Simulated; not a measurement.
# Tl4O2, a composed functional: a self-consistent calculation at fixed positions

Program: an electronic-structure code (development build), plane waves with its own PAW datasets. The cell matches entry 1528007 of the Crystallography Open Database, at 0.961 times its volume per atom.

## Input

Lengths are in Å, energies in eV and positions fractional. Keys for the starting density, mixing and convergence are left out.

```yaml
crystal:
  lattice:
    - [1.73457524, 1.00145573, 12.4452616]
    - [-1.73457524, 1.00145573, 12.4452616]
    - [0.0, -2.00291146, 12.4452616]
  atoms:
    - { symbol: Tl, position: [0.29, 0.29, 0.29] }
    - { symbol: Tl, position: [0.71, 0.71, 0.71] }
    - { symbol: Tl, position: [0.123, 0.123, 0.123] }
    - { symbol: Tl, position: [0.877, 0.877, 0.877] }
    - { symbol: O, position: [0.417, 0.417, 0.417] }
    - { symbol: O, position: [0.583, 0.583, 0.583] }
kpoints:
  mp_grid: { grid: [6, 6, 6], shift: [0.0, 0.0, 0.0] }
magnetization:
  spin_polarized: false
scf:
  occupations: { method: methfessel_paxton, width: 0.0567 }
  lower_state_search: "off"
hamiltonian:
  pseudopotentials: { kind: paw }
  xc:
    exchange: { pbe: { weight: 1.0, kappa: 0.484, mu: 0.1352 } }
    correlation: pbe
basis:
  ecutwfc: 420
```

## Result

- Free energy: -46288.0663 eV per cell, -7714.6777 eV per atom (its zero depends on the PAW datasets)
- Energy extrapolated to zero smearing: -46288.0663 eV per cell
- Valence electrons: 64
- k-points at the start of the run: 32
- Spin: not polarised

Electrons near each atom are the smooth valence density's integral over a sphere (radii in Å: Tl 1.40, O 0.95). The spheres may overlap, only waves up to 11 Å⁻¹ are summed, and the values aren't ionic charges.

| Atom | Electrons |
|---|---|
| Tl 1 | 11.22 |
| Tl 2 | 11.22 |
| Tl 3 | 11.23 |
| Tl 4 | 11.23 |
| O 5 | 5.51 |
| O 6 | 5.51 |

Long-wave Fourier components of the smooth valence density, as its integral over the cell times exp(-iG·r), in electrons:

| h k l | d, Å | Re | Im |
|---|---|---|---|
| 1 1 1 | 12.445 | 0.04 | 0.00 |
| 2 2 2 | 6.223 | -14.2 | 0.00 |
| 3 3 3 | 4.148 | 0.42 | 0.00 |
| 4 4 4 | 3.111 | -19.2 | 0.00 |
| 0 0 1 | 2.995 | -1.33 | 0.00 |
| 0 1 0 | 2.995 | -1.33 | 0.00 |
| 1 0 0 | 2.995 | -1.33 | 0.00 |
| 1 0 1 | 2.966 | -7.18 | 0.00 |
| 0 1 1 | 2.966 | -7.18 | 0.00 |
| 1 1 0 | 2.966 | -7.18 | 0.00 |
| 1 1 2 | 2.860 | -10.4 | 0.00 |
| 2 1 1 | 2.860 | -10.4 | 0.00 |
| 1 2 1 | 2.860 | -10.4 | 0.00 |
| 2 1 2 | 2.787 | -14.3 | 0.00 |

This state isn't known to be the ground state.
